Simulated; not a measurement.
# TlAlF4Si2N6, a composed functional: a self-consistent calculation at fixed positions

Program: an electronic-structure code (development build), plane waves with its own PAW datasets. The cell is a stack of two films. It was generated, and needn't be a real material.

## Input

Lengths are in Å, energies in eV and positions fractional. Keys for the starting density, mixing and convergence are left out.

```yaml
crystal:
  lattice:
    - [3.572834, 0.064327, 0.042336]
    - [-0.064327, -3.63135, 0.069687]
    - [0.166999, -0.274888, 14.308558]
  atoms:
    - { symbol: Tl, position: [0.624025, 0.926803, 0.414285] }
    - { symbol: Al, position: [0.151385, 0.403815, 0.186963] }
    - { symbol: F, position: [0.562356, 0.457396, 0.182279] }
    - { symbol: F, position: [0.067905, 0.003873, 0.188412] }
    - { symbol: F, position: [0.150683, 0.415578, 0.044651] }
    - { symbol: F, position: [0.125544, 0.422142, 0.321283] }
    - { symbol: Si, position: [0.316532, 0.746271, 0.566587] }
    - { symbol: Si, position: [0.310394, 0.725278, 0.798238] }
    - { symbol: "N", position: [0.813639, 0.728674, 0.684136] }
    - { symbol: "N", position: [0.759992, 0.691844, 0.930146] }
    - { symbol: "N", position: [0.344695, 0.210799, 0.68255] }
    - { symbol: "N", position: [0.37799, 0.187371, 0.920748] }
    - { symbol: "N", position: [0.813885, 0.23321, 0.575436] }
    - { symbol: "N", position: [0.831586, 0.24827, 0.804045] }
kpoints:
  mp_grid: { grid: [5, 5, 2], shift: [0.5, 0.5, 0.0] }
magnetization:
  spin_polarized: false
scf:
  occupations: { method: gaussian, width: 0.1138 }
  lower_state_search: "off"
hamiltonian:
  pseudopotentials: { kind: paw }
  xc: { exchange: { rpw86: 0.14, b88: 0.86 }, correlation: pbe }
basis:
  ecutwfc: 420
```

## Result

- Free energy: -18845.0509 eV per cell, -1346.0751 eV per atom (its zero depends on the PAW datasets)
- Energy extrapolated to zero smearing: -18845.0240 eV per cell
- Valence electrons: 82
- k-points at the start of the run: 26
- Spin: not polarised

Electrons near each atom are the smooth valence density's integral over a sphere (radii in Å: Tl 1.40, Al 1.40, F 0.96, Si 1.40, N 1.02). The spheres may overlap, only waves up to 11 Å⁻¹ are summed, and the values aren't ionic charges.

| Atom | Electrons |
|---|---|
| Tl 1 | 11.26 |
| Al 2 | 6.55 |
| F 3 | 6.90 |
| F 4 | 6.90 |
| F 5 | 6.61 |
| F 6 | 6.70 |
| Si 7 | 2.89 |
| Si 8 | 2.71 |
| N 9 | 4.31 |
| N 10 | 4.08 |
| N 11 | 4.30 |
| N 12 | 4.10 |
| N 13 | 4.34 |
| N 14 | 4.25 |

Long-wave Fourier components of the smooth valence density, as its integral over the cell times exp(-iG·r), in electrons:

| h k l | d, Å | Re | Im |
|---|---|---|---|
| 0 0 1 | 14.297 | -0.80 | -4.54 |
| 0 0 2 | 7.149 | -5.84 | -0.56 |
| 0 0 3 | 4.766 | 0.52 | 0.10 |
| 0 1 0 | 3.627 | -2.70 | -8.75 |
| 0 0 4 | 3.574 | -6.65 | 12.3 |
| 1 0 0 | 3.570 | 1.33 | 1.31 |
| 0 1 1 | 3.549 | -9.83 | -1.23 |
| 1 0 1 | 3.484 | -2.31 | -10.1 |
| 0 1 -1 | 3.484 | -9.32 | -7.37 |
| 1 0 -1 | 3.444 | 10.5 | -5.82 |
| 0 1 2 | 3.287 | -2.10 | 7.54 |
| 1 0 2 | 3.226 | -8.07 | -2.39 |
| 0 1 -2 | 3.185 | 6.00 | -1.46 |
| 1 0 -2 | 3.163 | 0.13 | 6.29 |

This state isn't known to be the ground state.
